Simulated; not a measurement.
# Cu4BaAs2, PBE: a self-consistent calculation at fixed positions

Program: an electronic-structure code (development build), plane waves with its own PAW datasets. The cell is strained, with displaced atoms. It was generated, and needn't be a real material.

## Input

Lengths are in Å, energies in eV and positions fractional. Keys for the starting density, mixing and convergence are left out.

```yaml
crystal:
  lattice:
    - [2.176935, 3.764251, 0.049108]
    - [-2.195533, 3.774988, 0.003981]
    - [0.093153, -2.45402, 8.260713]
  atoms:
    - { symbol: Cu, position: [0.179101, 0.11556, 0.426839] }
    - { symbol: Cu, position: [0.815423, 0.877287, 0.560838] }
    - { symbol: Cu, position: [0.414204, 0.454868, 0.319532] }
    - { symbol: Cu, position: [0.591626, 0.527244, 0.690604] }
    - { symbol: Ba, position: [0.993968, 0.003742, 0.004777] }
    - { symbol: As, position: [0.228845, 0.251026, 0.715502] }
    - { symbol: As, position: [0.733419, 0.751499, 0.288674] }
kpoints:
  mp_grid: { grid: [5, 5, 2], shift: [0.5, 0.0, 0.5] }
magnetization:
  spin_polarized: false
scf:
  occupations: { method: fermi_dirac }
  lower_state_search: "off"
hamiltonian:
  pseudopotentials: { kind: paw }
  xc: pbe
basis:
  ecutwfc: 420
```

## Result

- Free energy: -42164.4040 eV per cell, -6023.4863 eV per atom (its zero depends on the PAW datasets)
- Energy extrapolated to zero smearing: -42164.3816 eV per cell
- Valence electrons: 116
- k-points at the start of the run: 25
- Spin: not polarised

Electrons near each atom are the smooth valence density's integral over a sphere (radii in Å: Cu 1.40, Ba 1.40, As 1.40). The spheres may overlap, only waves up to 11 Å⁻¹ are summed, and the values aren't ionic charges.

| Atom | Electrons |
|---|---|
| Cu 1 | 18.61 |
| Cu 2 | 18.63 |
| Cu 3 | 18.57 |
| Cu 4 | 18.55 |
| Ba 5 | 7.37 |
| As 6 | 14.15 |
| As 7 | 14.28 |

Long-wave Fourier components of the smooth valence density, as its integral over the cell times exp(-iG·r), in electrons:

| h k l | d, Å | Re | Im |
|---|---|---|---|
| 0 0 1 | 8.276 | -45.7 | -1.00 |
| 0 0 2 | 4.138 | -17.0 | 3.37 |
| 1 0 0 | 3.745 | -8.64 | 0.95 |
| 0 1 0 | 3.741 | -2.80 | -1.33 |
| 1 1 -1 | 3.719 | 1.63 | -1.22 |
| 0 1 -1 | 3.636 | -11.2 | 1.75 |
| 1 1 0 | 3.621 | -5.45 | -1.98 |
| 1 0 -1 | 3.585 | 8.29 | -2.21 |
| 1 0 1 | 3.261 | -2.77 | 1.17 |
| 0 1 1 | 3.219 | 1.29 | -2.25 |
| 1 1 -2 | 3.202 | -4.15 | 4.00 |
| 0 1 -2 | 3.029 | 26.6 | 2.10 |
| 1 1 1 | 3.023 | 16.2 | 0.25 |
| 1 0 -2 | 2.969 | 5.98 | 2.53 |

This state isn't known to be the ground state.
